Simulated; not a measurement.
# Al2O2S4Nd2, a composed functional: a self-consistent calculation at fixed positions

Program: an electronic-structure code (development build), plane waves with its own PAW datasets. The cell is a known structure type with other elements put in, then strained and with its atoms displaced. It was generated, and needn't be a real material.

## Input

Lengths are in Å, energies in eV and positions fractional. Keys for the starting density, mixing and convergence are left out.

```yaml
crystal:
  lattice:
    - [0.072709, -0.005779, 3.776845]
    - [-0.189512, -7.622143, 0.01297]
    - [5.75325, 0.154337, 2.001646]
  atoms:
    - { symbol: Al, position: [0.500601, 0.484255, 0.999533] }
    - { symbol: Al, position: [0.996742, 0.996304, 0.010039] }
    - { symbol: O, position: [0.840862, 0.951077, 0.326674] }
    - { symbol: O, position: [0.18737, 0.052542, 0.665053] }
    - { symbol: S, position: [0.55026, 0.804019, 0.920489] }
    - { symbol: S, position: [0.466923, 0.196713, 0.085058] }
    - { symbol: Nd, position: [0.250319, 0.778439, 0.481979] }
    - { symbol: Nd, position: [0.727921, 0.222089, 0.533566] }
    - { symbol: S, position: [0.857862, 0.534156, 0.293692] }
    - { symbol: S, position: [0.150224, 0.471375, 0.728529] }
kpoints:
  mp_grid: { grid: [5, 3, 3], shift: [0.0, 0.5, 0.5] }
magnetization:
  spin_polarized: false
scf:
  occupations: { method: fermi_dirac }
  lower_state_search: standard
hamiltonian:
  pseudopotentials: { kind: paw }
  xc: { exchange: r2scan, correlation: pbe }
basis:
  ecutwfc: 500
```

## Result

- Free energy: -20542.4624 eV per cell, -2054.2462 eV per atom (its zero depends on the PAW datasets)
- Energy extrapolated to zero smearing: -20542.0848 eV per cell
- Valence electrons: 70
- k-points at the start of the run: 23
- Spin: not polarised

Electrons near each atom are the smooth valence density's integral over a sphere (radii in Å: Al 1.40, O 0.95, S 1.32, Nd 1.40). The spheres may overlap, only waves up to 11 Å⁻¹ are summed, and the values aren't ionic charges.

| Atom | Electrons |
|---|---|
| Al 1 | 2.23 |
| Al 2 | 2.63 |
| O 3 | 5.78 |
| O 4 | 5.75 |
| S 5 | 5.52 |
| S 6 | 5.57 |
| Nd 7 | 11.49 |
| Nd 8 | 11.51 |
| S 9 | 5.53 |
| S 10 | 5.56 |

Long-wave Fourier components of the smooth valence density, as its integral over the cell times exp(-iG·r), in electrons:

| h k l | d, Å | Re | Im |
|---|---|---|---|
| 0 1 0 | 7.614 | 8.35 | -0.12 |
| 0 0 1 | 5.708 | -16.9 | 0.78 |
| 0 1 -1 | 4.687 | -7.90 | 0.08 |
| 0 1 1 | 4.456 | -0.47 | -0.45 |
| 0 2 0 | 3.807 | -4.55 | -0.08 |
| 1 0 1 | 3.626 | 1.89 | -0.39 |
| 1 0 0 | 3.543 | 1.14 | -0.19 |
| 1 -1 1 | 3.289 | 9.32 | 0.68 |
| 1 1 1 | 3.259 | -9.16 | -0.37 |
| 0 2 -1 | 3.247 | 3.72 | 1.23 |
| 1 1 0 | 3.238 | 8.49 | 1.28 |
| 1 -1 0 | 3.187 | -9.08 | -1.52 |
| 0 2 1 | 3.093 | 6.64 | -0.15 |
| 0 0 2 | 2.854 | 5.59 | -0.87 |

This state isn't known to be the ground state.
